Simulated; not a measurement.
# K2Cu2O4, PBE +U: a self-consistent calculation at fixed positions

Program: an electronic-structure code (development build), plane waves with its own PAW datasets. The cell matches entry 1527505 of the Crystallography Open Database, at 0.997 times its volume per atom.

## Input

Lengths are in Å, energies in eV and positions fractional. Keys for the starting density, mixing and convergence are left out.

```yaml
crystal:
  lattice:
    - [2.18276082, 5.86897933, 0.0]
    - [2.18276082, -5.86897933, 0.0]
    - [0.0, 0.0, -5.41444562]
  atoms:
    - { symbol: K, position: [0.3, 0.7, 0.75] }
    - { symbol: K, position: [0.7, 0.3, 0.25] }
    - { symbol: Cu, position: [0.0, 0.0, 0.75] }
    - { symbol: Cu, position: [0.0, 0.0, 0.25] }
    - { symbol: O, position: [0.106, 0.894, 0.0] }
    - { symbol: O, position: [0.894, 0.106, 0.5] }
    - { symbol: O, position: [0.894, 0.106, 0.0] }
    - { symbol: O, position: [0.106, 0.894, 0.5] }
kpoints:
  mp_grid: { grid: [5, 5, 4], shift: [0.5, 0.5, 0.5] }
magnetization:
  spin_polarized: true
scf:
  occupations: { method: fermi_dirac }
hamiltonian:
  pseudopotentials: { kind: paw }
  xc: pbe
  hubbard:
    projectors: all-electron-ortho-atomic
    sites: [{ species: Cu, l: d, u_eff: 4.32 }]
basis:
  ecutwfc: 420
```

## Result

- Free energy: -18591.5781 eV per cell, -2323.9473 eV per atom (its zero depends on the PAW datasets)
- Energy extrapolated to zero smearing: -18591.5771 eV per cell
- Valence electrons: 80
- k-points at the start of the run: 18
- Spin: collinear, with every site's spin moment under 0.01 μB

Electrons near each atom are the smooth valence density's integral over a sphere (radii in Å: K 1.40, Cu 1.40, O 0.95). The spheres may overlap, only waves up to 11 Å⁻¹ are summed, and the values aren't ionic charges.

| Atom | Electrons |
|---|---|
| K 1 | 7.89 |
| K 2 | 7.89 |
| Cu 3 | 19.81 |
| Cu 4 | 19.81 |
| O 5 | 5.61 |
| O 6 | 5.61 |
| O 7 | 5.61 |
| O 8 | 5.61 |

Long-wave Fourier components of the smooth valence density, as its integral over the cell times exp(-iG·r), in electrons:

| h k l | d, Å | Re | Im |
|---|---|---|---|
| 1 -1 0 | 5.869 | 28.1 | 0.00 |
| 0 1 0 | 4.092 | 44.7 | 0.00 |
| 1 0 0 | 4.092 | 44.7 | 0.00 |
| 1 -1 1 | 3.980 | -7.35 | 0.00 |
| 1 -1 -1 | 3.980 | 7.35 | 0.00 |
| 0 1 1 | 3.264 | -10.4 | 0.00 |
| 0 1 -1 | 3.264 | 10.4 | 0.00 |
| 1 0 1 | 3.264 | 10.4 | 0.00 |
| 1 0 -1 | 3.264 | -10.4 | 0.00 |
| 2 -2 0 | 2.934 | 15.6 | 0.00 |
| 1 -2 0 | 2.914 | 29.0 | 0.00 |
| 2 -1 0 | 2.914 | 29.0 | 0.00 |
| 0 0 2 | 2.707 | -19.8 | 0.00 |
| 2 -2 1 | 2.580 | 8.29 | 0.00 |

This state isn't known to be the ground state.
